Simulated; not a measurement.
# TlO2H2, a composed functional: a self-consistent calculation at fixed positions

Program: an electronic-structure code (development build), plane waves with its own PAW datasets. The cell is a known structure type with other elements put in, then strained and with its atoms displaced. It was generated, and needn't be a real material.

## Input

Lengths are in Å, energies in eV and positions fractional. Keys for the starting density, mixing and convergence are left out.

```yaml
crystal:
  lattice:
    - [1.783098, 3.319812, 0.121911]
    - [-1.858906, 3.36358, 0.014434]
    - [0.146812, 0.107528, 5.083372]
  atoms:
    - { symbol: Tl, position: [0.003269, 0.014713, 0.996484] }
    - { symbol: O, position: [0.312832, 0.356298, 0.234273] }
    - { symbol: O, position: [0.658466, 0.673526, 0.755099] }
    - { symbol: H, position: [0.324361, 0.337841, 0.415985] }
    - { symbol: H, position: [0.665555, 0.657462, 0.558966] }
kpoints:
  mp_grid: { grid: [6, 6, 4], shift: [0.0, 0.5, 0.5] }
magnetization:
  spin_polarized: false
scf:
  occupations: { method: fermi_dirac, width: 0.0598 }
  lower_state_search: "off"
hamiltonian:
  pseudopotentials: { kind: paw }
  xc:
    exchange: { pbe: { weight: 1.0, kappa: 1.129, mu: 0.2389 } }
    correlation: pbe
basis:
  ecutwfc: 420
```

## Result

- Free energy: -12656.8665 eV per cell, -2531.3733 eV per atom (its zero depends on the PAW datasets)
- Energy extrapolated to zero smearing: -12656.8578 eV per cell
- Valence electrons: 27
- k-points at the start of the run: 72
- Spin: not polarised

Electrons near each atom are the smooth valence density's integral over a sphere (radii in Å: Tl 1.40, O 0.95, H 0.66). The spheres may overlap, only waves up to 11 Å⁻¹ are summed, and the values aren't ionic charges.

| Atom | Electrons |
|---|---|
| Tl 1 | 11.15 |
| O 2 | 5.81 |
| O 3 | 5.74 |
| H 4 | 1.17 |
| H 5 | 0.98 |

Long-wave Fourier components of the smooth valence density, as its integral over the cell times exp(-iG·r), in electrons:

| h k l | d, Å | Re | Im |
|---|---|---|---|
| 0 0 1 | 5.073 | 9.47 | 0.14 |
| 1 1 0 | 3.339 | 2.38 | -0.84 |
| 0 1 0 | 3.228 | 1.73 | -0.23 |
| 1 0 0 | 3.160 | 2.47 | -0.55 |
| 1 1 1 | 2.845 | 14.6 | -0.27 |
| 1 0 1 | 2.773 | -1.37 | -0.93 |
| 0 1 -1 | 2.764 | 13.9 | -1.66 |
| 1 1 -1 | 2.736 | -1.39 | -0.57 |
| 0 1 1 | 2.685 | -1.06 | 0.01 |
| 1 0 -1 | 2.600 | 13.5 | 0.12 |
| 0 0 2 | 2.537 | -1.77 | -0.20 |
| 1 1 2 | 2.063 | 7.22 | -0.20 |
| 1 0 2 | 2.051 | 6.56 | 0.51 |
| 0 1 -2 | 2.026 | 7.23 | -1.06 |

This state isn't known to be the ground state.
